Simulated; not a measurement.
# La2Cs2Hg2Se6, r2SCAN: a self-consistent calculation at fixed positions

Program: an electronic-structure code (development build), plane waves with its own PAW datasets. The cell is a known structure type with other elements put in, at an estimated volume. It was generated, and needn't be a real material.

## Input

Lengths are in Å, energies in eV and positions fractional. Keys for the starting density, mixing and convergence are left out.

```yaml
crystal:
  lattice:
    - [4.286927, 0.0, 0.0]
    - [2.143463, -7.866578, 0.0]
    - [0.0, 0.0, -11.168244]
  atoms:
    - { symbol: La, position: [0.0, 0.0, 0.0] }
    - { symbol: La, position: [0.0, 0.0, 0.5] }
    - { symbol: Cs, position: [0.74249, 0.51502, 0.75] }
    - { symbol: Cs, position: [0.25751, 0.48498, 0.25] }
    - { symbol: Hg, position: [0.45927, 0.08146, 0.75] }
    - { symbol: Hg, position: [0.54073, 0.91854, 0.25] }
    - { symbol: Se, position: [0.37827, 0.24346, 0.9512] }
    - { symbol: Se, position: [0.62173, 0.75654, 0.4512] }
    - { symbol: Se, position: [0.62173, 0.75654, 0.0488] }
    - { symbol: Se, position: [0.37827, 0.24346, 0.5488] }
    - { symbol: Se, position: [0.06034, 0.87932, 0.75] }
    - { symbol: Se, position: [0.93966, 0.12068, 0.25] }
kpoints:
  mp_grid: { grid: [4, 3, 2], shift: [0.0, 0.0, 0.5] }
magnetization:
  spin_polarized: false
scf:
  occupations: { method: gaussian, width: 0.0367 }
  lower_state_search: "off"
hamiltonian:
  pseudopotentials: { kind: paw }
  xc: r2scan
basis:
  ecutwfc: 500
```

## Result

- Free energy: -84443.2544 eV per cell, -7036.9379 eV per atom (its zero depends on the PAW datasets)
- Energy extrapolated to zero smearing: -84443.2544 eV per cell
- Valence electrons: 176
- k-points at the start of the run: 7
- Spin: not polarised

Electrons near each atom are the smooth valence density's integral over a sphere (radii in Å: La 1.40, Cs 1.40, Hg 1.40, Se 1.40). The spheres may overlap, only waves up to 11 Å⁻¹ are summed, and the values aren't ionic charges.

| Atom | Electrons |
|---|---|
| La 1 | 8.21 |
| La 2 | 8.21 |
| Cs 3 | 6.70 |
| Cs 4 | 6.70 |
| Hg 5 | 18.72 |
| Hg 6 | 18.72 |
| Se 7 | 15.14 |
| Se 8 | 15.14 |
| Se 9 | 15.14 |
| Se 10 | 15.14 |
| Se 11 | 15.17 |
| Se 12 | 15.17 |

Long-wave Fourier components of the smooth valence density, as its integral over the cell times exp(-iG·r), in electrons:

| h k l | d, Å | Re | Im |
|---|---|---|---|
| 0 1 0 | 7.867 | 60.1 | 0.00 |
| 0 1 1 | 6.431 | 13.7 | 0.00 |
| 0 1 -1 | 6.431 | -13.7 | 0.00 |
| 0 0 2 | 5.584 | -12.9 | 0.00 |
| 0 1 2 | 4.553 | -21.6 | 0.00 |
| 0 1 -2 | 4.553 | -21.6 | 0.00 |
| 1 1 0 | 4.136 | -31.3 | 0.00 |
| 1 0 0 | 4.136 | -31.3 | 0.00 |
| 0 2 0 | 3.933 | -13.1 | 0.00 |
| 1 1 1 | 3.879 | -18.4 | 0.00 |
| 1 1 -1 | 3.879 | 18.4 | 0.00 |
| 1 0 1 | 3.879 | 18.4 | 0.00 |
| 1 0 -1 | 3.879 | -18.4 | 0.00 |
| 0 2 1 | 3.710 | 2.78 | 0.00 |

This state isn't known to be the ground state.
